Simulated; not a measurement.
# Cu4Te6Hf2, a composed functional: a self-consistent calculation at fixed positions

Program: an electronic-structure code (development build), plane waves with its own PAW datasets. The cell matches entry 1540222 of the Crystallography Open Database, at 1.018 times its volume per atom.

## Input

Lengths are in Å, energies in eV and positions fractional. Keys for the starting density, mixing and convergence are left out.

```yaml
crystal:
  lattice:
    - [0.0, 4.078618, 0.0]
    - [10.155297, -2.039309, 0.0]
    - [0.904872, 0.0, -7.203208]
  atoms:
    - { symbol: Cu, position: [0.95292, 0.90584, 0.15249] }
    - { symbol: Cu, position: [0.04708, 0.09416, 0.84751] }
    - { symbol: Te, position: [0.41779, 0.83558, 0.36739] }
    - { symbol: Te, position: [0.58221, 0.16442, 0.63261] }
    - { symbol: Te, position: [0.24833, 0.49666, 0.78522] }
    - { symbol: Te, position: [0.75167, 0.50334, 0.21478] }
    - { symbol: Cu, position: [0.28786, 0.57572, 0.42929] }
    - { symbol: Cu, position: [0.71214, 0.42428, 0.57071] }
    - { symbol: Te, position: [0.91672, 0.83344, 0.82037] }
    - { symbol: Te, position: [0.08328, 0.16656, 0.17963] }
    - { symbol: Hf, position: [0.35375, 0.7075, 0.05456] }
    - { symbol: Hf, position: [0.64625, 0.2925, 0.94544] }
kpoints:
  mp_grid: { grid: [5, 2, 3], shift: [0.0, 0.5, 0.5] }
magnetization:
  spin_polarized: false
scf:
  occupations: { method: methfessel_paxton, width: 0.0208 }
  lower_state_search: "off"
hamiltonian:
  pseudopotentials: { kind: paw }
  xc: { exchange: { b88: 0.27, pbe: 0.73 }, correlation: lyp }
basis:
  ecutwfc: 420
```

## Result

- Free energy: -99844.9000 eV per cell, -8320.4083 eV per atom (its zero depends on the PAW datasets)
- Energy extrapolated to zero smearing: -99844.9000 eV per cell
- Valence electrons: 224
- k-points at the start of the run: 15
- Spin: not polarised

Electrons near each atom are the smooth valence density's integral over a sphere (radii in Å: Cu 1.40, Te 1.40, Hf 1.40). The spheres may overlap, only waves up to 11 Å⁻¹ are summed, and the values aren't ionic charges.

| Atom | Electrons |
|---|---|
| Cu 1 | 18.62 |
| Cu 2 | 18.62 |
| Te 3 | 14.26 |
| Te 4 | 14.26 |
| Te 5 | 14.27 |
| Te 6 | 14.27 |
| Cu 7 | 18.58 |
| Cu 8 | 18.58 |
| Te 9 | 14.27 |
| Te 10 | 14.27 |
| Hf 11 | 23.92 |
| Hf 12 | 23.92 |

Long-wave Fourier components of the smooth valence density, as the integral over the cell of the density times exp(-iG·r), in electrons:

| h k l | d, Å | Re | Im |
|---|---|---|---|
| 0 1 0 | 10.076 | -14.8 | 0.00 |
| 0 0 1 | 7.203 | 32.3 | 0.00 |
| 0 1 1 | 6.239 | 58.8 | 0.00 |
| 0 1 -1 | 5.542 | -10.1 | 0.00 |
| 0 2 0 | 5.038 | -4.59 | 0.00 |
| 0 2 1 | 4.394 | -34.2 | 0.00 |
| 1 0 0 | 3.998 | -1.06 | 0.00 |
| 1 -1 0 | 3.998 | -1.06 | 0.00 |
| 0 2 -1 | 3.906 | -37.2 | 0.00 |
| 0 0 2 | 3.602 | 3.44 | 0.00 |
| 0 1 2 | 3.534 | -26.3 | 0.00 |
| 1 0 1 | 3.533 | 10.0 | 0.00 |
| 1 -1 -1 | 3.533 | 10.0 | 0.00 |
| 1 1 0 | 3.486 | 73.9 | 0.00 |

This state isn't known to be the ground state.
